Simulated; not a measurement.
# Ba16O15, r2SCAN: a self-consistent calculation at fixed positions

Program: an electronic-structure code (development build), plane waves with its own PAW datasets. The cell is a crystal's, with a point defect. It was generated, and needn't be a real material.

## Input

Lengths are in Å, energies in eV and positions fractional. Keys for the starting density, mixing and convergence are left out.

```yaml
crystal:
  lattice:
    - [-5.49928365, 5.49928365, 5.49928365]
    - [5.49928365, -5.49928365, 5.49928365]
    - [5.49928365, 5.49928365, -5.49928365]
  atoms:
    - { symbol: Ba, position: [0.0, 0.0, 0.0], spin: 0.1667 }
    - { symbol: Ba, position: [0.0, 0.25, 0.75], spin: 0.1667 }
    - { symbol: Ba, position: [0.0, 0.5, 0.5] }
    - { symbol: Ba, position: [0.0, 0.75, 0.25] }
    - { symbol: Ba, position: [0.25, 0.0, 0.75], spin: 0.1667 }
    - { symbol: Ba, position: [0.25, 0.25, 0.5] }
    - { symbol: Ba, position: [0.25, 0.5, 0.25], spin: 0.1667 }
    - { symbol: Ba, position: [0.25, 0.75, 0.0] }
    - { symbol: Ba, position: [0.5, 0.0, 0.5] }
    - { symbol: Ba, position: [0.5, 0.25, 0.25], spin: 0.1667 }
    - { symbol: Ba, position: [0.5, 0.5, 0.0], spin: 0.1667 }
    - { symbol: Ba, position: [0.5, 0.75, 0.75] }
    - { symbol: Ba, position: [0.75, 0.0, 0.25] }
    - { symbol: Ba, position: [0.75, 0.25, 0.0] }
    - { symbol: Ba, position: [0.75, 0.5, 0.75] }
    - { symbol: Ba, position: [0.75, 0.75, 0.5] }
    - { symbol: O, position: [0.5, 0.5, 0.5] }
    - { symbol: O, position: [0.5, 0.75, 0.25] }
    - { symbol: O, position: [0.5, 0.0, 0.0] }
    - { symbol: O, position: [0.5, 0.25, 0.75] }
    - { symbol: O, position: [0.75, 0.5, 0.25] }
    - { symbol: O, position: [0.75, 0.75, 0.0] }
    - { symbol: O, position: [0.75, 0.0, 0.75] }
    - { symbol: O, position: [0.75, 0.25, 0.5] }
    - { symbol: O, position: [0.0, 0.5, 0.0] }
    - { symbol: O, position: [0.0, 0.75, 0.75] }
    - { symbol: O, position: [0.0, 0.0, 0.5] }
    - { symbol: O, position: [0.0, 0.25, 0.25] }
    - { symbol: O, position: [0.25, 0.5, 0.75] }
    - { symbol: O, position: [0.25, 0.75, 0.5] }
    - { symbol: O, position: [0.25, 0.0, 0.25] }
kpoints:
  mp_grid: { grid: [3, 3, 3], shift: [0.0, 0.0, 0.0] }
magnetization:
  spin_polarized: true
scf:
  occupations: { method: fermi_dirac, width: 0.081 }
hamiltonian:
  pseudopotentials: { kind: paw }
  xc: r2scan
basis:
  ecutwfc: 500
total_charge: 1
```

## Result

- Free energy: -104014.0136 eV per cell, -3355.2908 eV per atom (its zero depends on the PAW datasets)
- Energy extrapolated to zero smearing: -104014.0123 eV per cell
- Valence electrons: 249
- k-points at the start of the run: 4
- Spin: collinear

Electrons near each atom are the smooth valence density's integral over a sphere (radii in Å: Ba 1.40, O 0.95). The spheres may overlap, only waves up to 11 Å⁻¹ are summed, and the values aren't ionic charges. The spin moments are the program's own, from other spheres that don't overlap.

| Atom | Electrons | Spin moment, μB |
|---|---|---|
| Ba 1 | 7.40 | -0.03 |
| Ba 2 | 7.40 | -0.03 |
| Ba 3 | 7.41 | 0.00 |
| Ba 4 | 7.41 | 0.00 |
| Ba 5 | 7.40 | -0.03 |
| Ba 6 | 7.42 | 0.00 |
| Ba 7 | 7.40 | -0.03 |
| Ba 8 | 7.42 | 0.00 |
| Ba 9 | 7.41 | 0.00 |
| Ba 10 | 7.40 | -0.03 |
| Ba 11 | 7.40 | -0.03 |
| Ba 12 | 7.41 | 0.00 |
| Ba 13 | 7.41 | 0.00 |
| Ba 14 | 7.42 | 0.00 |
| Ba 15 | 7.41 | 0.00 |
| Ba 16 | 7.42 | 0.00 |
| O 17 | 5.62 | 0.00 |
| O 18 | 5.62 | 0.00 |
| O 19 | 5.62 | 0.00 |
| O 20 | 5.62 | 0.00 |
| O 21 | 5.62 | 0.00 |
| O 22 | 5.62 | -0.02 |
| O 23 | 5.62 | 0.00 |
| O 24 | 5.62 | -0.02 |
| O 25 | 5.62 | 0.00 |
| O 26 | 5.62 | 0.00 |
| O 27 | 5.62 | 0.00 |
| O 28 | 5.62 | 0.00 |
| O 29 | 5.62 | 0.00 |
| O 30 | 5.62 | -0.02 |
| O 31 | 5.62 | 0.00 |

Long-wave Fourier components of the smooth valence density, as its integral over the cell times exp(-iG·r), in electrons:

| h k l | d, Å | Re | Im |
|---|---|---|---|
| 0 0 1 | 7.777 | -5.98 | 0.00 |
| 0 1 0 | 7.777 | 0.00 | 5.98 |
| 0 1 -1 | 7.777 | 0.00 | 5.98 |
| 1 0 0 | 7.777 | 0.00 | 5.98 |
| 1 0 -1 | 7.777 | 0.00 | 5.98 |
| 1 -1 0 | 7.777 | -5.98 | 0.00 |
| 1 1 -1 | 5.499 | 5.86 | 0.00 |
| 1 -1 1 | 5.499 | -5.86 | 0.00 |
| 1 -1 -1 | 5.499 | -5.86 | 0.00 |
| 0 1 1 | 4.490 | 0.00 | 5.43 |
| 0 1 -2 | 4.490 | 0.00 | 5.43 |
| 1 0 1 | 4.490 | 0.00 | 5.43 |
| 1 0 -2 | 4.490 | 0.00 | 5.43 |
| 1 -2 0 | 4.490 | 0.00 | -5.43 |

This state isn't known to be the ground state.
